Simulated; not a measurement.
# Ga2CdS4PdPtF6, RPBE: a self-consistent calculation at fixed positions

Program: an electronic-structure code (development build), plane waves with its own PAW datasets. The cell is a stack of two films. It was generated, and needn't be a real material.

## Input

Lengths are in Å, energies in eV and positions fractional. Keys for the starting density, mixing and convergence are left out.

```yaml
crystal:
  lattice:
    - [5.347814, 0.016531, -0.047443]
    - [-0.017386, -5.81622, 0.084391]
    - [-0.08446, -0.142827, 9.458392]
  atoms:
    - { symbol: Ga, position: [0.717916, 0.566869, 0.215915] }
    - { symbol: Ga, position: [0.730344, 0.037229, 0.493689] }
    - { symbol: Cd, position: [0.22923, 0.079546, 0.218617] }
    - { symbol: S, position: [0.514973, 0.330148, 0.064685] }
    - { symbol: S, position: [0.47339, 0.77073, 0.36654] }
    - { symbol: S, position: [0.962329, 0.815145, 0.057124] }
    - { symbol: S, position: [0.940444, 0.306623, 0.376645] }
    - { symbol: Pd, position: [0.137383, 0.794701, 0.858736] }
    - { symbol: Pt, position: [0.639097, 0.29645, 0.857609] }
    - { symbol: F, position: [0.317577, 0.747595, 0.656361] }
    - { symbol: F, position: [0.312898, 0.463679, 0.937619] }
    - { symbol: F, position: [0.791793, 0.596826, 0.815255] }
    - { symbol: F, position: [0.516768, 0.222055, 0.699199] }
    - { symbol: F, position: [0.955328, 0.134739, 0.791469] }
    - { symbol: F, position: [0.489184, 0.988504, 0.922574] }
kpoints:
  mp_grid: { grid: [4, 3, 2], shift: [0.5, 0.5, 0.5] }
magnetization:
  spin_polarized: true
scf:
  occupations: { method: fermi_dirac, width: 0.056 }
hamiltonian:
  pseudopotentials: { kind: paw }
  xc: rpbe
basis:
  ecutwfc: 420
```

## Result

- Free energy: -43832.9306 eV per cell, -2922.1954 eV per atom (its zero depends on the PAW datasets)
- Energy extrapolated to zero smearing: -43832.8992 eV per cell
- Valence electrons: 148
- k-points at the start of the run: 12
- Spin: collinear, with every site's spin moment under 0.01 μB

Electrons near each atom are the smooth valence density's integral over a sphere (radii in Å: Ga 1.40, Cd 1.40, S 1.32, Pd 1.40, Pt 1.40, F 0.96). The spheres may overlap, only waves up to 11 Å⁻¹ are summed, and the values aren't ionic charges.

| Atom | Electrons |
|---|---|
| Ga 1 | 12.13 |
| Ga 2 | 11.78 |
| Cd 3 | 18.69 |
| S 4 | 5.99 |
| S 5 | 5.27 |
| S 6 | 5.49 |
| S 7 | 5.35 |
| Pd 8 | 17.22 |
| Pt 9 | 18.05 |
| F 10 | 6.61 |
| F 11 | 6.73 |
| F 12 | 6.70 |
| F 13 | 6.90 |
| F 14 | 6.65 |
| F 15 | 6.68 |

Long-wave Fourier components of the smooth valence density, as its integral over the cell times exp(-iG·r), in electrons:

| h k l | d, Å | Re | Im |
|---|---|---|---|
| 0 0 1 | 9.454 | 28.8 | 14.2 |
| 0 1 0 | 5.814 | 14.8 | -7.24 |
| 1 0 0 | 5.347 | -11.4 | 3.54 |
| 0 1 1 | 5.019 | -12.2 | -3.19 |
| 0 1 -1 | 4.889 | -8.94 | 3.83 |
| 0 0 2 | 4.727 | -24.1 | 28.6 |
| 1 0 -1 | 4.690 | 4.19 | -7.11 |
| 1 0 1 | 4.619 | -5.06 | -14.5 |
| 1 -1 0 | 3.947 | -8.29 | -31.9 |
| 1 1 0 | 3.925 | 21.2 | -3.05 |
| 0 1 2 | 3.722 | 4.40 | 1.73 |
| 1 -1 -1 | 3.686 | 5.35 | -5.39 |
| 1 1 1 | 3.634 | -25.6 | 30.8 |
| 0 1 -2 | 3.616 | 3.22 | 5.95 |

This state isn't known to be the ground state.
